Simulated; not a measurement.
# ReO6MgSr2, a composed functional: a self-consistent calculation at fixed positions

Program: an electronic-structure code (development build), plane waves with its own PAW datasets. The cell is strained, with displaced atoms. It was generated, and needn't be a real material.

## Input

Lengths are in Å, energies in eV and positions fractional. Keys for the starting density, mixing and convergence are left out.

```yaml
crystal:
  lattice:
    - [0.08225, 5.489337, 0.008202]
    - [5.465738, 0.08225, 0.010405]
    - [2.766595, 2.77996, -3.960446]
  atoms:
    - { symbol: Re, position: [0.989573, 0.998699, 0.018004] }
    - { symbol: O, position: [0.251634, 0.259925, 0.987521] }
    - { symbol: O, position: [0.235765, 0.741473, 0.009724] }
    - { symbol: O, position: [0.760567, 0.755691, 0.999504] }
    - { symbol: O, position: [0.759569, 0.251181, 0.99598] }
    - { symbol: Mg, position: [0.500021, 0.497143, 0.001058] }
    - { symbol: O, position: [0.247107, 0.250725, 0.514729] }
    - { symbol: O, position: [0.751366, 0.752547, 0.506663] }
    - { symbol: Sr, position: [0.765809, 0.256717, 0.492229] }
    - { symbol: Sr, position: [0.263386, 0.754198, 0.480075] }
kpoints:
  mp_grid: { grid: [4, 4, 5], shift: [0.0, 0.0, 0.5] }
magnetization:
  spin_polarized: false
scf:
  occupations: { method: fermi_dirac, width: 0.0785 }
  lower_state_search: "off"
hamiltonian:
  pseudopotentials: { kind: paw }
  xc: { exchange: { b88: 0.74, pbe: 0.26 }, correlation: pbe }
basis:
  ecutwfc: 420
```

## Result

- Free energy: -23348.7665 eV per cell, -2334.8766 eV per atom (its zero depends on the PAW datasets)
- Energy extrapolated to zero smearing: -23348.7212 eV per cell
- Valence electrons: 81
- k-points at the start of the run: 42
- Spin: not polarised

Electrons near each atom are the smooth valence density's integral over a sphere (radii in Å: Re 1.40, O 0.95, Mg 1.40, Sr 1.40). The spheres may overlap, only waves up to 11 Å⁻¹ are summed, and the values aren't ionic charges.

| Atom | Electrons |
|---|---|
| Re 1 | 14.71 |
| O 2 | 5.76 |
| O 3 | 5.77 |
| O 4 | 5.75 |
| O 5 | 5.82 |
| Mg 6 | 10.37 |
| O 7 | 5.73 |
| O 8 | 5.75 |
| Sr 9 | 8.06 |
| Sr 10 | 8.06 |

Long-wave Fourier components of the smooth valence density, as its integral over the cell times exp(-iG·r), in electrons:

| h k l | d, Å | Re | Im |
|---|---|---|---|
| 1 0 0 | 4.520 | 3.98 | 0.64 |
| 0 1 0 | 4.509 | 2.12 | -0.06 |
| 1 0 1 | 4.508 | 3.19 | -0.47 |
| 0 1 1 | 4.493 | 3.80 | -1.15 |
| 0 0 1 | 3.970 | 16.1 | -1.34 |
| 1 1 1 | 3.931 | 16.1 | 0.10 |
| 1 -1 0 | 3.815 | 16.1 | 1.47 |
| 1 1 0 | 2.800 | 14.1 | 0.73 |
| 1 1 2 | 2.787 | 14.1 | 0.59 |
| 1 -1 1 | 2.752 | 13.9 | 0.78 |
| 1 -1 -1 | 2.750 | 13.8 | -1.08 |
| 2 0 1 | 2.744 | 13.9 | -0.99 |
| 0 2 1 | 2.732 | 13.8 | -0.84 |
| 1 0 -1 | 2.386 | 0.30 | 1.05 |

This state isn't known to be the ground state.
